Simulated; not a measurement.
# Tl4Ca2O8, r2SCAN: a self-consistent calculation at fixed positions

Program: an electronic-structure code (development build), plane waves with its own PAW datasets. The cell is strained, with displaced atoms. It was generated, and needn't be a real material.

## Input

Lengths are in Å, energies in eV and positions fractional. Keys for the starting density, mixing and convergence are left out.

```yaml
crystal:
  lattice:
    - [3.326788, -0.059243, 0.037756]
    - [1.761571, -5.479805, 0.023488]
    - [-0.118974, 0.008766, -10.282123]
  atoms:
    - { symbol: Tl, position: [0.38096, 0.264723, 0.928489] }
    - { symbol: Tl, position: [0.633788, 0.73721, 0.428419] }
    - { symbol: Tl, position: [0.647417, 0.722349, 0.073982] }
    - { symbol: Tl, position: [0.361065, 0.266591, 0.573527] }
    - { symbol: Ca, position: [0.106223, 0.780297, 0.752796] }
    - { symbol: Ca, position: [0.888851, 0.214628, 0.249885] }
    - { symbol: O, position: [0.290542, 0.425847, 0.369484] }
    - { symbol: O, position: [0.714199, 0.570691, 0.871721] }
    - { symbol: O, position: [0.696995, 0.572406, 0.626741] }
    - { symbol: O, position: [0.291827, 0.427955, 0.129309] }
    - { symbol: O, position: [0.997208, 0.006955, 0.998852] }
    - { symbol: O, position: [0.000456, 0.998385, 0.500578] }
    - { symbol: O, position: [0.450949, 0.082543, 0.747018] }
    - { symbol: O, position: [0.542073, 0.921332, 0.250106] }
kpoints:
  mp_grid: { grid: [6, 4, 2], shift: [0.5, 0.5, 0.0] }
magnetization:
  spin_polarized: false
scf:
  occupations: { method: fermi_dirac }
  lower_state_search: "off"
hamiltonian:
  pseudopotentials: { kind: paw }
  xc: r2scan
basis:
  ecutwfc: 500
```

## Result

- Free energy: -54025.7522 eV per cell, -3858.9823 eV per atom (its zero depends on the PAW datasets)
- Energy extrapolated to zero smearing: -54025.7501 eV per cell
- Valence electrons: 120
- k-points at the start of the run: 24
- Spin: not polarised

Electrons near each atom are the smooth valence density's integral over a sphere (radii in Å: Tl 1.40, Ca 1.40, O 0.95). The spheres may overlap, only waves up to 11 Å⁻¹ are summed, and the values aren't ionic charges.

| Atom | Electrons |
|---|---|
| Tl 1 | 11.33 |
| Tl 2 | 11.32 |
| Tl 3 | 11.30 |
| Tl 4 | 11.34 |
| Ca 5 | 8.61 |
| Ca 6 | 8.64 |
| O 7 | 5.61 |
| O 8 | 5.62 |
| O 9 | 5.62 |
| O 10 | 5.63 |
| O 11 | 5.63 |
| O 12 | 5.64 |
| O 13 | 5.73 |
| O 14 | 5.72 |

Long-wave Fourier components of the smooth valence density, as its integral over the cell times exp(-iG·r), in electrons:

| h k l | d, Å | Re | Im |
|---|---|---|---|
| 0 0 1 | 10.280 | 0.02 | -0.10 |
| 0 1 0 | 5.448 | -0.50 | -0.45 |
| 0 0 2 | 5.140 | 7.93 | -0.24 |
| 0 1 -1 | 4.816 | -1.31 | -0.46 |
| 0 1 1 | 4.811 | -0.27 | -0.30 |
| 0 1 -2 | 3.741 | -2.70 | -0.69 |
| 0 1 2 | 3.736 | -3.23 | 0.59 |
| 0 0 3 | 3.427 | -0.13 | 0.50 |
| 1 1 0 | 3.212 | -13.7 | 0.48 |
| 1 0 0 | 3.148 | -14.5 | 0.65 |
| 1 1 -1 | 3.086 | 5.90 | 0.29 |
| 1 1 1 | 3.046 | -4.80 | 0.74 |
| 1 0 -1 | 3.029 | -5.87 | 1.11 |
| 1 0 1 | 2.993 | 6.41 | 0.70 |

This state isn't known to be the ground state.
